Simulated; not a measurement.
# EuIrAl4Si2, PBE: a self-consistent calculation at fixed positions

Program: an electronic-structure code (development build), plane waves with its own PAW datasets. The cell is disordered. It was generated, and needn't be a real material.

## Input

Lengths are in Å, energies in eV and positions fractional. Keys for the starting density, mixing and convergence are left out.

```yaml
crystal:
  lattice:
    - [5.274517, -0.244947, -0.905855]
    - [-0.099218, 5.551811, -0.144476]
    - [0.754313, -0.309352, 5.290435]
  atoms:
    - { symbol: Eu, position: [0.319549, 0.470954, 0.00059] }
    - { symbol: Ir, position: [0.241417, 0.982774, 0.275128] }
    - { symbol: Al, position: [0.094306, 0.399717, 0.494733] }
    - { symbol: Al, position: [0.518795, 0.667549, 0.523437] }
    - { symbol: Al, position: [0.76008, 0.200878, 0.79292] }
    - { symbol: Al, position: [0.681085, 0.233487, 0.322372] }
    - { symbol: Si, position: [0.195419, 0.916965, 0.753382] }
    - { symbol: Si, position: [0.823046, 0.695945, 0.891061] }
kpoints:
  mp_grid: { grid: [4, 3, 4], shift: [0.5, 0.0, 0.0] }
magnetization:
  spin_polarized: false
scf:
  occupations: { method: fermi_dirac }
  lower_state_search: "off"
hamiltonian:
  pseudopotentials: { kind: paw }
  xc: pbe
basis:
  ecutwfc: 420
```

## Result

- Free energy: -24116.2498 eV per cell, -3014.5312 eV per atom (its zero depends on the PAW datasets)
- Energy extrapolated to zero smearing: -24115.8274 eV per cell
- Valence electrons: 54
- k-points at the start of the run: 24
- Spin: not polarised

Electrons near each atom are the smooth valence density's integral over a sphere (radii in Å: Eu 1.40, Ir 1.40, Al 1.40, Si 1.40). The spheres may overlap, only waves up to 11 Å⁻¹ are summed, and the values aren't ionic charges.

| Atom | Electrons |
|---|---|
| Eu 1 | 14.90 |
| Ir 2 | 15.78 |
| Al 3 | 2.17 |
| Al 4 | 2.16 |
| Al 5 | 2.03 |
| Al 6 | 2.11 |
| Si 7 | 3.27 |
| Si 8 | 3.21 |

Long-wave Fourier components of the smooth valence density, as its integral over the cell times exp(-iG·r), in electrons:

| h k l | d, Å | Re | Im |
|---|---|---|---|
| 0 1 0 | 5.524 | 0.37 | -0.11 |
| 1 0 0 | 5.346 | -3.95 | -24.2 |
| 0 0 1 | 5.330 | 9.75 | -9.43 |
| 0 1 -1 | 4.016 | -11.6 | 9.84 |
| 1 -1 0 | 3.965 | 5.32 | -3.95 |
| 1 0 -1 | 3.834 | 7.48 | -7.89 |
| 1 1 0 | 3.729 | 5.65 | -1.92 |
| 1 0 1 | 3.717 | -15.3 | -6.18 |
| 0 1 1 | 3.678 | -12.8 | -11.4 |
| 1 -1 1 | 3.244 | -2.54 | 9.16 |
| 1 1 -1 | 3.178 | 10.8 | 13.3 |
| 1 -1 -1 | 3.122 | 15.4 | 7.30 |
| 1 1 1 | 2.946 | -7.29 | 9.83 |
| 0 2 0 | 2.762 | 16.2 | 5.09 |

This state isn't known to be the ground state.
